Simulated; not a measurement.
# U2O8Mg2, PBE: a self-consistent calculation at fixed positions

Program: an electronic-structure code (development build), plane waves with its own PAW datasets. The cell matches entry 2311029 of the Crystallography Open Database, at 1.000 times its volume per atom.

## Input

Lengths are in Å, energies in eV and positions fractional. Keys for the starting density, mixing and convergence are left out.

```yaml
crystal:
  lattice:
    - [-3.26, 3.2975, 3.462]
    - [3.26, -3.2975, 3.462]
    - [3.26, 3.2975, -3.462]
  atoms:
    - { symbol: U, position: [0.2722, 0.25, 0.0222] }
    - { symbol: U, position: [0.7278, 0.75, 0.9778] }
    - { symbol: O, position: [0.272, 0.545, 0.317] }
    - { symbol: O, position: [0.728, 0.455, 0.683] }
    - { symbol: O, position: [0.728, 0.045, 0.273] }
    - { symbol: O, position: [0.272, 0.955, 0.727] }
    - { symbol: O, position: [0.188, 0.988, 0.2] }
    - { symbol: O, position: [0.288, 0.488, 0.8] }
    - { symbol: O, position: [0.812, 0.012, 0.8] }
    - { symbol: O, position: [0.712, 0.512, 0.2] }
    - { symbol: Mg, position: [0.5, 0.0, 0.5] }
    - { symbol: Mg, position: [0.0, 0.5, 0.5] }
kpoints:
  mp_grid: { grid: [4, 4, 4], shift: [0.0, 0.0, 0.0] }
magnetization:
  spin_polarized: false
scf:
  occupations: { method: fermi_dirac }
  lower_state_search: "off"
hamiltonian:
  pseudopotentials: { kind: paw }
  xc: pbe
basis:
  ecutwfc: 420
```

## Result

- Free energy: -36583.9214 eV per cell, -3048.6601 eV per atom (its zero depends on the PAW datasets)
- Energy extrapolated to zero smearing: -36583.9213 eV per cell
- Valence electrons: 96
- k-points at the start of the run: 18
- Spin: not polarised

Electrons near each atom are the smooth valence density's integral over a sphere (radii in Å: U 1.40, O 0.95, Mg 1.40). The spheres may overlap, only waves up to 11 Å⁻¹ are summed, and the values aren't ionic charges.

| Atom | Electrons |
|---|---|
| U 1 | 11.67 |
| U 2 | 11.67 |
| O 3 | 5.79 |
| O 4 | 5.79 |
| O 5 | 5.79 |
| O 6 | 5.79 |
| O 7 | 5.75 |
| O 8 | 5.75 |
| O 9 | 5.75 |
| O 10 | 5.75 |
| Mg 11 | 9.49 |
| Mg 12 | 9.49 |

Long-wave Fourier components of the smooth valence density, as the integral over the cell of the density times exp(-iG·r), in electrons:

| h k l | d, Å | Re | Im |
|---|---|---|---|
| 0 1 -1 | 4.775 | 3.97 | 0.00 |
| 1 0 0 | 4.775 | -3.97 | 0.00 |
| 0 0 1 | 4.637 | 2.03 | 0.00 |
| 1 -1 0 | 4.637 | 2.03 | 0.00 |
| 1 1 -1 | 3.462 | 1.66 | 0.00 |
| 1 -1 1 | 3.297 | 29.4 | 0.00 |
| 1 -1 -1 | 3.260 | 29.7 | 0.00 |
| 0 2 -1 | 2.774 | -13.0 | 0.00 |
| 1 1 0 | 2.774 | -13.0 | 0.00 |
| 1 1 -2 | 2.774 | -13.0 | 0.00 |
| 2 0 -1 | 2.774 | -13.0 | 0.00 |
| 0 1 -2 | 2.708 | 0.50 | 0.00 |
| 1 0 1 | 2.708 | -0.50 | 0.00 |
| 1 -2 1 | 2.708 | 0.50 | 0.00 |

This state isn't known to be the ground state.
